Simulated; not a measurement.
# NdSe2, r2SCAN +U: a self-consistent calculation at fixed positions

Program: an electronic-structure code (development build), plane waves with its own PAW datasets. The cell is a crystal's, with a point defect. It was generated, and needn't be a real material.

## Input

Lengths are in Å, energies in eV and positions fractional. Keys for the starting density, mixing and convergence are left out.

```yaml
crystal:
  lattice:
    - [-2.963772, 0.005631, 2.970789]
    - [2.980041, -0.006358, 2.987059]
    - [-0.011989, 5.91609, -0.000727]
  atoms:
    - { symbol: Nd, position: [0.030473, 0.999029, 0.993631] }
    - { symbol: Se, position: [0.016627, 0.999523, 0.486464] }
    - { symbol: Se, position: [0.507699, 0.504383, 0.005979] }
kpoints:
  mp_grid: { grid: [4, 4, 3], shift: [0.5, 0.0, 0.5] }
magnetization:
  spin_polarized: true
scf:
  occupations: { method: fermi_dirac }
hamiltonian:
  pseudopotentials: { kind: paw }
  xc: r2scan
  hubbard:
    projectors: all-electron-ortho-atomic
    sites: [{ species: Nd, l: f, u_eff: 3.4 }]
basis:
  ecutwfc: 500
```

## Result

- Free energy: -18305.3741 eV per cell, -6101.7914 eV per atom (its zero depends on the PAW datasets)
- Energy extrapolated to zero smearing: -18305.3489 eV per cell
- Valence electrons: 46
- k-points at the start of the run: 24
- Spin: collinear
- Total spin moment of the cell: about 2.0 μB

Electrons near each atom are the smooth valence density's integral over a sphere (radii in Å: Nd 1.40, Se 1.40). The spheres may overlap, only waves up to 11 Å⁻¹ are summed, and the values aren't ionic charges. The spin moments are the program's own, from other spheres that don't overlap.

| Atom | Electrons | Spin moment, μB |
|---|---|---|
| Nd 1 | 11.33 | 3.03 |
| Se 2 | 14.85 | -0.68 |
| Se 3 | 15.14 | -0.15 |

Eigenvalues of the Hubbard occupation matrices (spin up; spin down):

- Nd 1 4f: 0.00 0.02 0.03 0.04 1.00 1.00 1.00; 0.00 0.00 0.00 0.00 0.01 0.01 0.02

Long-wave Fourier components of the smooth valence density, as its integral over the cell times exp(-iG·r), in electrons:

| h k l | d, Å | Re | Im |
|---|---|---|---|
| 0 0 1 | 5.916 | 10.9 | -1.33 |
| 0 1 0 | 4.219 | 8.84 | 0.46 |
| 1 0 0 | 4.196 | 8.62 | -2.44 |
| 0 1 -1 | 3.440 | -16.1 | 0.61 |
| 0 1 1 | 3.430 | -16.0 | 0.07 |
| 1 0 1 | 3.427 | -16.1 | 0.07 |
| 1 0 -1 | 3.418 | -16.1 | 0.62 |
| 1 1 0 | 2.979 | 28.0 | -3.11 |
| 1 -1 0 | 2.972 | 28.0 | -2.64 |
| 0 0 2 | 2.958 | 27.7 | 1.51 |
| 1 1 -1 | 2.661 | 5.60 | 0.23 |
| 1 1 1 | 2.660 | 5.45 | -1.76 |
| 1 -1 1 | 2.660 | 5.48 | -1.21 |
| 1 -1 -1 | 2.651 | 5.56 | 0.78 |

This state isn't known to be the ground state. An open f shell has many self-consistent states, and a run often ends in a higher one.
